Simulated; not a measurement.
# K2Co6, r2SCANh: a self-consistent calculation at fixed positions

Program: an electronic-structure code (development build), plane waves with its own PAW datasets. The cell is a known structure type with other elements put in, at an estimated volume. It was generated, and needn't be a real material.

## Input

Lengths are in Å, energies in eV and positions fractional. Keys for the starting density, mixing and convergence are left out.

```yaml
crystal:
  lattice:
    - [6.004107, 0.0, 0.0]
    - [-3.002053, 5.199713, 0.0]
    - [0.0, 0.0, 4.789632]
  atoms:
    - { symbol: K, position: [0.3333, 0.6667, 0.25] }
    - { symbol: K, position: [0.6666, 0.3333, 0.75] }
    - { symbol: Co, position: [0.833, 0.666, 0.25] }
    - { symbol: Co, position: [0.167, 0.833, 0.75] }
    - { symbol: Co, position: [0.334, 0.167, 0.25] }
    - { symbol: Co, position: [0.167, 0.334, 0.75] }
    - { symbol: Co, position: [0.833, 0.167, 0.25] }
    - { symbol: Co, position: [0.666, 0.833, 0.75] }
kpoints:
  mp_grid: { grid: [2, 2, 3], shift: [0, 0, 0] }
magnetization:
  spin_polarized: false
scf:
  occupations: { method: fermi_dirac, width: 0.0164 }
hamiltonian:
  pseudopotentials: { kind: paw }
  xc: r2scanh
basis:
  ecutwfc: 500
```

## Result

The hybrid ran on the mesh above. Its free energy and density were then corrected to a 4×4×4 mesh, by adding the change that an r2SCAN run showed between the two meshes.

- Free energy: -33846.4536 eV per cell, -4230.8067 eV per atom (its zero depends on the PAW datasets)
- Valence electrons: 120
- k-points at the start of the run: 6
- Spin: not polarised

Electrons near each atom are the smooth valence density's integral over a sphere (radii in Å: K 1.40, Co 1.39). The spheres may overlap, only waves up to 11 Å⁻¹ are summed, and the values aren't ionic charges.

| Atom | Electrons |
|---|---|
| K 1 | 8.00 |
| K 2 | 8.00 |
| Co 3 | 16.08 |
| Co 4 | 16.08 |
| Co 5 | 16.08 |
| Co 6 | 16.08 |
| Co 7 | 16.08 |
| Co 8 | 16.08 |

Long-wave Fourier components of the smooth valence density, as its integral over the cell times exp(-iG·r), in electrons:

| h k l | d, Å | Re | Im |
|---|---|---|---|
| 0 1 0 | 5.200 | 7.87 | 0.00 |
| 1 0 0 | 5.200 | 7.85 | 0.00 |
| 1 -1 0 | 5.200 | 7.85 | 0.00 |
| 0 1 1 | 3.523 | -13.7 | 0.00 |
| 0 1 -1 | 3.523 | 13.7 | 0.00 |
| 1 0 1 | 3.523 | 13.7 | 0.00 |
| 1 0 -1 | 3.523 | -13.7 | 0.00 |
| 1 -1 1 | 3.523 | -13.7 | 0.00 |
| 1 -1 -1 | 3.523 | 13.7 | 0.00 |
| 1 1 0 | 3.002 | -15.0 | 0.00 |
| 1 -2 0 | 3.002 | -15.0 | 0.00 |
| 2 -1 0 | 3.002 | -15.0 | 0.01 |
| 0 2 0 | 2.600 | -39.2 | 0.00 |
| 2 0 0 | 2.600 | -39.2 | 0.00 |

This state isn't known to be the ground state.
